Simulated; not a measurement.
# Pt3In3Yb3, PBE: a self-consistent calculation at fixed positions

Program: an electronic-structure code (development build), plane waves with its own PAW datasets. The cell is a known structure type with other elements put in, at an estimated volume. It was generated, and needn't be a real material.

## Input

Lengths are in Å, energies in eV and positions fractional. Keys for the starting density, mixing and convergence are left out.

```yaml
crystal:
  lattice:
    - [3.69643238, 6.40240917, 0.0]
    - [-3.69643238, 6.40240917, 0.0]
    - [0.0, 0.0, 3.82382816]
  atoms:
    - { symbol: Pt, position: [0.0, 0.0, 0.5] }
    - { symbol: In, position: [0.245, 0.755, 0.0] }
    - { symbol: In, position: [0.755, 0.0, 0.0] }
    - { symbol: In, position: [0.0, 0.245, 0.0] }
    - { symbol: Yb, position: [0.585, 0.415, 0.5] }
    - { symbol: Yb, position: [0.415, 0.0, 0.5] }
    - { symbol: Yb, position: [0.0, 0.585, 0.5] }
    - { symbol: Pt, position: [0.3333, 0.3334, 0.0] }
    - { symbol: Pt, position: [0.6667, 0.6666, 0.0] }
kpoints:
  mp_grid: { grid: [3, 3, 5], shift: [0.0, 0.0, 0.0] }
magnetization:
  spin_polarized: true
scf:
  occupations: { method: fermi_dirac, width: 0.0394 }
hamiltonian:
  pseudopotentials: { kind: paw }
  xc: pbe
basis:
  ecutwfc: 420
```

## Result

- Free energy: -95754.6278 eV per cell, -10639.4031 eV per atom (its zero depends on the PAW datasets)
- Energy extrapolated to zero smearing: -95754.6012 eV per cell
- Valence electrons: 165
- k-points at the start of the run: 12
- Spin: collinear, with every site's spin moment under 0.01 μB

Electrons near each atom are the smooth valence density's integral over a sphere (radii in Å: Pt 1.40, In 1.40, Yb 1.40). The spheres may overlap, only waves up to 11 Å⁻¹ are summed, and the values aren't ionic charges.

| Atom | Electrons |
|---|---|
| Pt 1 | 17.32 |
| In 2 | 11.74 |
| In 3 | 11.74 |
| In 4 | 11.74 |
| Yb 5 | 22.15 |
| Yb 6 | 22.15 |
| Yb 7 | 22.15 |
| Pt 8 | 17.09 |
| Pt 9 | 17.09 |

Long-wave Fourier components of the smooth valence density, as its integral over the cell times exp(-iG·r), in electrons:

| h k l | d, Å | Re | Im |
|---|---|---|---|
| 1 0 0 | 6.402 | -3.63 | 0.00 |
| 1 1 0 | 6.402 | -3.63 | 0.00 |
| 0 1 0 | 6.402 | -3.65 | 0.00 |
| 0 0 1 | 3.824 | -15.4 | 0.00 |
| 2 1 0 | 3.696 | 7.46 | 17.5 |
| 1 -1 0 | 3.696 | 7.46 | -17.5 |
| 1 2 0 | 3.696 | 7.46 | -17.5 |
| 1 0 1 | 3.283 | -2.50 | 0.00 |
| 1 0 -1 | 3.283 | -2.50 | 0.00 |
| 1 1 1 | 3.283 | -2.50 | 0.00 |
| 1 1 -1 | 3.283 | -2.50 | 0.00 |
| 0 1 1 | 3.283 | -2.51 | 0.00 |
| 0 1 -1 | 3.283 | -2.51 | 0.00 |
| 2 0 0 | 3.201 | 25.5 | 0.00 |

This state isn't known to be the ground state.
